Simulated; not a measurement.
# Li2Gd2Se4, PBE: a self-consistent calculation at fixed positions

Program: an electronic-structure code (development build), plane waves with its own PAW datasets. The cell is a known structure type with other elements put in, at an estimated volume. It was generated, and needn't be a real material.

## Input

Lengths are in Å, energies in eV and positions fractional. Keys for the starting density, mixing and convergence are left out.

```yaml
crystal:
  lattice:
    - [1.96095588, 3.39647549, 0.0]
    - [-1.96095588, 3.39647549, 0.0]
    - [0.0, -4.5286273, 13.81524791]
  atoms:
    - { symbol: Li, position: [0.0, 0.0, 0.0] }
    - { symbol: Li, position: [0.0, 0.0, 0.5] }
    - { symbol: Gd, position: [0.5, 0.5, 0.25], spin: 7.0 }
    - { symbol: Gd, position: [0.5, 0.5, 0.75], spin: -7.0 }
    - { symbol: Se, position: [0.23958, 0.23958, 0.35937] }
    - { symbol: Se, position: [0.23958, 0.23958, 0.85937] }
    - { symbol: Se, position: [0.76042, 0.76042, 0.14063] }
    - { symbol: Se, position: [0.76042, 0.76042, 0.64063] }
kpoints:
  mp_grid: { grid: [5, 5, 2], shift: [0.5, 0.5, 0.0] }
magnetization:
  spin_polarized: true
scf:
  occupations: { method: fermi_dirac }
hamiltonian:
  pseudopotentials: { kind: paw }
  xc: pbe
basis:
  ecutwfc: 420
```

## Result

- Free energy: -40962.3952 eV per cell, -5120.2994 eV per atom (its zero depends on the PAW datasets)
- Energy extrapolated to zero smearing: -40962.3950 eV per cell
- Valence electrons: 106
- k-points at the start of the run: 18
- Spin: collinear
- Total spin moment of the cell: about 0.0 μB

Electrons near each atom are the smooth valence density's integral over a sphere (radii in Å: Li 1.40, Gd 1.40, Se 1.40). The spheres may overlap, only waves up to 11 Å⁻¹ are summed, and the values aren't ionic charges. The spin moments are the program's own, from other spheres that don't overlap.

| Atom | Electrons | Spin moment, μB |
|---|---|---|
| Li 1 | 2.31 | 0.00 |
| Li 2 | 2.31 | 0.00 |
| Gd 3 | 15.95 | 6.87 |
| Gd 4 | 15.95 | -6.87 |
| Se 5 | 15.22 | -0.01 |
| Se 6 | 15.22 | 0.01 |
| Se 7 | 15.22 | -0.01 |
| Se 8 | 15.22 | 0.01 |

Long-wave Fourier components of the smooth valence density, as its integral over the cell times exp(-iG·r), in electrons:

| h k l | d, Å | Re | Im |
|---|---|---|---|
| 0 0 2 | 6.908 | -38.1 | 0.00 |
| 0 0 4 | 3.454 | -16.9 | 0.00 |
| 0 1 0 | 3.352 | -15.9 | 0.00 |
| 1 0 0 | 3.352 | -15.9 | 0.00 |
| 1 1 -2 | 3.352 | -15.9 | 0.00 |
| 0 1 -2 | 3.228 | -19.6 | 0.00 |
| 1 0 -2 | 3.228 | -19.6 | 0.00 |
| 1 1 0 | 3.228 | -19.6 | 0.00 |
| 0 1 2 | 2.841 | 64.1 | 0.00 |
| 1 0 2 | 2.841 | 64.1 | 0.00 |
| 1 1 -4 | 2.841 | 64.1 | 0.00 |
| 0 1 -4 | 2.627 | -2.17 | 0.00 |
| 1 0 -4 | 2.627 | -2.17 | 0.00 |
| 1 1 2 | 2.627 | -2.18 | 0.00 |

This state isn't known to be the ground state.
